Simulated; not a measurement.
# Cu2Li7, r2SCANh: a self-consistent calculation at fixed positions

Program: an electronic-structure code (development build), plane waves with its own PAW datasets. The cell is a known structure type with other elements put in, at an estimated volume. It was generated, and needn't be a real material.

## Input

Lengths are in Å, energies in eV and positions fractional. Keys for the starting density, mixing and convergence are left out.

```yaml
crystal:
  lattice:
    - [4.385112, 0.0, 0.0]
    - [-2.192556, 3.797622, 0.0]
    - [0.0, 0.0, 7.927537]
  atoms:
    - { symbol: Cu, position: [0.3333, 0.6667, 0.25] }
    - { symbol: Cu, position: [0.6667, 0.3333, 0.75] }
    - { symbol: Li, position: [0.3333, 0.6667, 0.917] }
    - { symbol: Li, position: [0.6667, 0.3333, 0.083] }
    - { symbol: Li, position: [0.3333, 0.6667, 0.583] }
    - { symbol: Li, position: [0.6667, 0.3333, 0.417] }
    - { symbol: Li, position: [0.0, 0.0, 0.333] }
    - { symbol: Li, position: [0.0, 0.0, 0.667] }
    - { symbol: Li, position: [0.0, 0.0, 0.0] }
kpoints:
  mp_grid: { grid: [3, 3, 1], shift: [0, 0, 0] }
magnetization:
  spin_polarized: false
scf:
  occupations: { method: fermi_dirac }
hamiltonian:
  pseudopotentials: { kind: paw }
  xc: r2scanh
basis:
  ecutwfc: 500
```

## Result

The hybrid ran on the mesh above. Its free energy and density were then corrected to a 5×5×3 mesh, by adding the change that an r2SCAN run showed between the two meshes.

- Free energy: -14695.9074 eV per cell, -1632.8786 eV per atom (its zero depends on the PAW datasets)
- Valence electrons: 59
- k-points at the start of the run: 4
- Spin: not polarised

Electrons near each atom are the smooth valence density's integral over a sphere (radii in Å: Cu 1.40, Li 1.40). The spheres may overlap, only waves up to 11 Å⁻¹ are summed, and the values aren't ionic charges.

| Atom | Electrons |
|---|---|
| Cu 1 | 18.36 |
| Cu 2 | 18.36 |
| Li 3 | 2.67 |
| Li 4 | 2.67 |
| Li 5 | 2.66 |
| Li 6 | 2.66 |
| Li 7 | 2.77 |
| Li 8 | 2.77 |
| Li 9 | 2.67 |

Long-wave Fourier components of the smooth valence density, as its integral over the cell times exp(-iG·r), in electrons:

| h k l | d, Å | Re | Im |
|---|---|---|---|
| 0 0 2 | 3.964 | -28.1 | 0.00 |
| 1 0 0 | 3.798 | -14.0 | 0.00 |
| 0 1 0 | 3.798 | -14.0 | 0.00 |
| 1 -1 0 | 3.798 | -14.0 | 0.00 |
| 1 0 1 | 3.425 | -23.3 | 0.00 |
| 1 0 -1 | 3.425 | 23.3 | 0.00 |
| 0 1 1 | 3.425 | 23.3 | 0.00 |
| 0 1 -1 | 3.425 | -23.3 | 0.00 |
| 1 -1 1 | 3.425 | 23.3 | 0.00 |
| 1 -1 -1 | 3.425 | -23.3 | 0.00 |
| 1 0 2 | 2.742 | 12.1 | 0.00 |
| 1 0 -2 | 2.742 | 12.1 | 0.00 |
| 0 1 2 | 2.742 | 12.1 | 0.00 |
| 0 1 -2 | 2.742 | 12.1 | 0.00 |

This state isn't known to be the ground state.
